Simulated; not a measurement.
# GdGa4Bi2ClSi, a composed functional: a self-consistent calculation at fixed positions

Program: an electronic-structure code (development build), plane waves with its own PAW datasets. The cell is a crystal's, with a point defect. It was generated, and needn't be a real material.

## Input

Lengths are in Å, energies in eV and positions fractional. Keys for the starting density, mixing and convergence are left out.

```yaml
crystal:
  lattice:
    - [4.115354, 0.01368, 0.029837]
    - [0.01368, 4.291275, 0.000706]
    - [0.068951, 0.001632, 9.80374]
  atoms:
    - { symbol: Gd, position: [0.985866, 0.002855, 0.998736] }
    - { symbol: Ga, position: [0.502396, 0.01149, 0.848566] }
    - { symbol: Ga, position: [0.005641, 0.515902, 0.84146] }
    - { symbol: Ga, position: [0.504515, 0.010076, 0.16576] }
    - { symbol: Ga, position: [0.02842, 0.509195, 0.154027] }
    - { symbol: Bi, position: [0.520674, 0.483654, 0.715558] }
    - { symbol: Bi, position: [0.486012, 0.508972, 0.276397] }
    - { symbol: Cl, position: [0.989655, 0.997517, 0.497841] }
    - { symbol: Si, position: [0.494096, 0.979837, 0.501206] }
kpoints:
  mp_grid: { grid: [5, 4, 2], shift: [0.5, 0.5, 0.5] }
magnetization:
  spin_polarized: false
scf:
  occupations: { method: gaussian, width: 0.276 }
  lower_state_search: standard
hamiltonian:
  pseudopotentials: { kind: paw }
  xc: { exchange: r2scan, correlation: pbesol }
total_charge: -1
basis:
  ecutwfc: 500
```

## Result

- Free energy: -51086.9378 eV per cell, -5676.3264 eV per atom (its zero depends on the PAW datasets)
- Energy extrapolated to zero smearing: -51086.8452 eV per cell
- Valence electrons: 112
- k-points at the start of the run: 20
- Spin: not polarised

Electrons near each atom are the smooth valence density's integral over a sphere (radii in Å: Gd 1.40, Ga 1.40, Bi 1.40, Cl 1.28, Si 1.40). The spheres may overlap, only waves up to 11 Å⁻¹ are summed, and the values aren't ionic charges.

| Atom | Electrons |
|---|---|
| Gd 1 | 16.68 |
| Ga 2 | 12.65 |
| Ga 3 | 12.71 |
| Ga 4 | 12.71 |
| Ga 5 | 12.79 |
| Bi 6 | 13.34 |
| Bi 7 | 13.45 |
| Cl 8 | 6.63 |
| Si 9 | 3.88 |

Long-wave Fourier components of the smooth valence density, as its integral over the cell times exp(-iG·r), in electrons:

| h k l | d, Å | Re | Im |
|---|---|---|---|
| 0 0 1 | 9.803 | 29.0 | -0.47 |
| 0 0 2 | 4.902 | -16.5 | -0.15 |
| 0 1 0 | 4.291 | -0.49 | -0.15 |
| 1 0 0 | 4.115 | -4.78 | 0.06 |
| 0 1 1 | 3.931 | 11.2 | -0.73 |
| 0 1 -1 | 3.931 | 8.79 | 0.19 |
| 1 0 1 | 3.814 | 10.8 | 0.72 |
| 1 0 -1 | 3.775 | 16.9 | -1.19 |
| 0 0 3 | 3.268 | -21.8 | 2.61 |
| 0 1 2 | 3.229 | 30.8 | 2.27 |
| 0 1 -2 | 3.228 | 32.3 | -1.68 |
| 1 0 2 | 3.174 | 28.9 | 1.74 |
| 1 0 -2 | 3.130 | 29.5 | 1.11 |
| 1 1 0 | 2.980 | -7.33 | 5.90 |

This state isn't known to be the ground state.
